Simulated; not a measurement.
# Cu4Ge2O8, PBE +U: a self-consistent calculation at fixed positions

Program: an electronic-structure code (development build), plane waves with its own PAW datasets. The cell matches entry 1524532 of the Crystallography Open Database, at 0.983 times its volume per atom.

## Input

Lengths are in Å, energies in eV and positions fractional. Keys for the starting density, mixing and convergence are left out.

```yaml
crystal:
  lattice:
    - [-2.78041073, 2.78041073, 4.67047359]
    - [2.78041073, -2.78041073, 4.67047359]
    - [2.78041073, 2.78041073, -4.67047359]
  atoms:
    - { symbol: Cu, position: [0.875, 0.625, 0.25], spin: 1.0 }
    - { symbol: Cu, position: [0.375, 0.625, 0.25], spin: -1.0 }
    - { symbol: Cu, position: [0.375, 0.625, 0.75], spin: 1.0 }
    - { symbol: Cu, position: [0.375, 0.125, 0.75], spin: -1.0 }
    - { symbol: Ge, position: [0.0, 0.0, 0.0] }
    - { symbol: Ge, position: [0.75, 0.25, 0.5] }
    - { symbol: O, position: [0.6, 0.359, 0.241] }
    - { symbol: O, position: [0.109, 0.368, 0.259] }
    - { symbol: O, position: [0.118, 0.359, 0.759] }
    - { symbol: O, position: [0.109, 0.85, 0.741] }
    - { symbol: O, position: [0.15, 0.891, 0.259] }
    - { symbol: O, position: [0.641, 0.4, 0.759] }
    - { symbol: O, position: [0.632, 0.891, 0.741] }
    - { symbol: O, position: [0.641, 0.882, 0.241] }
kpoints:
  mp_grid: { grid: [4, 4, 5], shift: [0.0, 0.0, 0.0] }
magnetization:
  spin_polarized: true
scf:
  occupations: { method: gaussian, width: 0.0486 }
hamiltonian:
  pseudopotentials: { kind: paw }
  xc: pbe
  hubbard:
    projectors: all-electron-ortho-atomic
    sites:
      - { species: Cu, l: d, u_eff: 6.76 }
      - { species: O, l: p, u_eff: 6.58 }
basis:
  ecutwfc: 420
```

## Result

- Free energy: -39601.6313 eV per cell, -2828.6879 eV per atom (its zero depends on the PAW datasets)
- Energy extrapolated to zero smearing: -39601.6313 eV per cell
- Valence electrons: 152
- k-points at the start of the run: 42
- Spin: collinear
- Total spin moment of the cell: about 0.0 μB

Electrons near each atom are the smooth valence density's integral over a sphere (radii in Å: Cu 1.40, Ge 1.40, O 0.95). The spheres may overlap, only waves up to 11 Å⁻¹ are summed, and the values aren't ionic charges. The spin moments are the program's own, from other spheres that don't overlap.

| Atom | Electrons | Spin moment, μB |
|---|---|---|
| Cu 1 | 19.06 | 0.80 |
| Cu 2 | 19.06 | -0.80 |
| Cu 3 | 19.06 | 0.80 |
| Cu 4 | 19.06 | -0.80 |
| Ge 5 | 14.80 | 0.00 |
| Ge 6 | 14.80 | 0.00 |
| O 7 | 5.88 | -0.08 |
| O 8 | 5.88 | 0.08 |
| O 9 | 5.88 | -0.08 |
| O 10 | 5.88 | 0.08 |
| O 11 | 5.88 | -0.08 |
| O 12 | 5.88 | 0.08 |
| O 13 | 5.88 | -0.08 |
| O 14 | 5.88 | 0.08 |

Long-wave Fourier components of the smooth valence density, as its integral over the cell times exp(-iG·r), in electrons:

| h k l | d, Å | Re | Im |
|---|---|---|---|
| 0 1 0 | 4.778 | -11.5 | 11.5 |
| 0 1 -1 | 4.778 | -11.5 | -11.5 |
| 1 0 0 | 4.778 | -11.5 | -11.5 |
| 1 0 -1 | 4.778 | -11.5 | 11.5 |
| 0 2 -1 | 3.008 | 18.3 | 0.00 |
| 1 1 0 | 3.008 | 18.3 | 0.00 |
| 1 1 -2 | 3.008 | 18.3 | 0.00 |
| 2 0 -1 | 3.008 | 18.3 | 0.00 |
| 1 -1 1 | 2.780 | 18.1 | 0.00 |
| 1 -1 -1 | 2.780 | 18.1 | 0.00 |
| 1 2 -2 | 2.717 | 32.5 | -32.5 |
| 1 2 -1 | 2.717 | 32.5 | 32.5 |
| 2 1 -2 | 2.717 | 32.5 | 32.5 |
| 2 1 -1 | 2.717 | 32.5 | -32.5 |

This state isn't known to be the ground state.
